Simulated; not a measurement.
# IBiO, r2SCAN: a self-consistent calculation at fixed positions

Program: an electronic-structure code (development build), plane waves with its own PAW datasets. The system is an isolated atom, molecule or cluster in a periodic box.

## Input

Lengths are in Å, energies in eV and positions fractional. Keys for the starting density, mixing and convergence are left out.

```yaml
crystal:
  lattice:
    - [10.108627, 0.0, 0.0]
    - [0.0, 10.585703, 0.0]
    - [0.0, 0.0, 12.552972]
  atoms:
    - { symbol: I, position: [0.452367716, 0.51718944, 0.649159268] }
    - { symbol: Bi, position: [0.564323231, 0.583958287, 0.38354152] }
    - { symbol: O, position: [0.435676769, 0.416041713, 0.350840732] }
kpoints:
  mp_grid: { grid: [1, 1, 1], shift: [0.0, 0.0, 0.0] }
magnetization:
  spin_polarized: false
scf:
  occupations: { method: fermi_dirac }
  lower_state_search: "off"
hamiltonian:
  pseudopotentials: { kind: paw }
  xc: r2scan
basis:
  ecutwfc: 500
```

## Result

- Free energy: -20502.6133 eV per cell, -6834.2044 eV per atom (its zero depends on the PAW datasets)
- Energy extrapolated to zero smearing: -20502.5817 eV per cell
- Valence electrons: 38
- k-points at the start of the run: 1
- Spin: not polarised

Electrons near each atom are the smooth valence density's integral over a sphere (radii in Å: I 1.40, Bi 1.40, O 0.95). The spheres may overlap, only waves up to 11 Å⁻¹ are summed, and the values aren't ionic charges.

| Atom | Electrons |
|---|---|
| I 1 | 14.95 |
| Bi 2 | 12.52 |
| O 3 | 5.31 |

Long-wave Fourier components of the smooth valence density, as its integral over the cell times exp(-iG·r), in electrons:

| h k l | d, Å | Re | Im |
|---|---|---|---|
| 0 0 1 | 12.553 | -23.8 | -0.80 |
| 0 1 0 | 10.586 | -33.3 | 5.45 |
| 1 0 0 | 10.109 | -33.7 | -1.94 |
| 0 1 1 | 8.092 | 21.3 | -5.00 |
| 0 1 -1 | 8.092 | 20.3 | -3.17 |
| 1 0 1 | 7.873 | 26.2 | 0.69 |
| 1 0 -1 | 7.873 | 15.9 | 0.07 |
| 1 1 0 | 7.311 | 26.4 | -2.47 |
| 1 -1 0 | 7.311 | 32.8 | 6.97 |
| 1 1 1 | 6.317 | -21.2 | 6.97 |
| 1 1 -1 | 6.317 | -11.3 | -1.27 |
| 1 -1 1 | 6.317 | -25.0 | -6.01 |
| 1 -1 -1 | 6.317 | -16.3 | -2.46 |
| 0 0 2 | 6.277 | -4.82 | 3.38 |

This state isn't known to be the ground state.
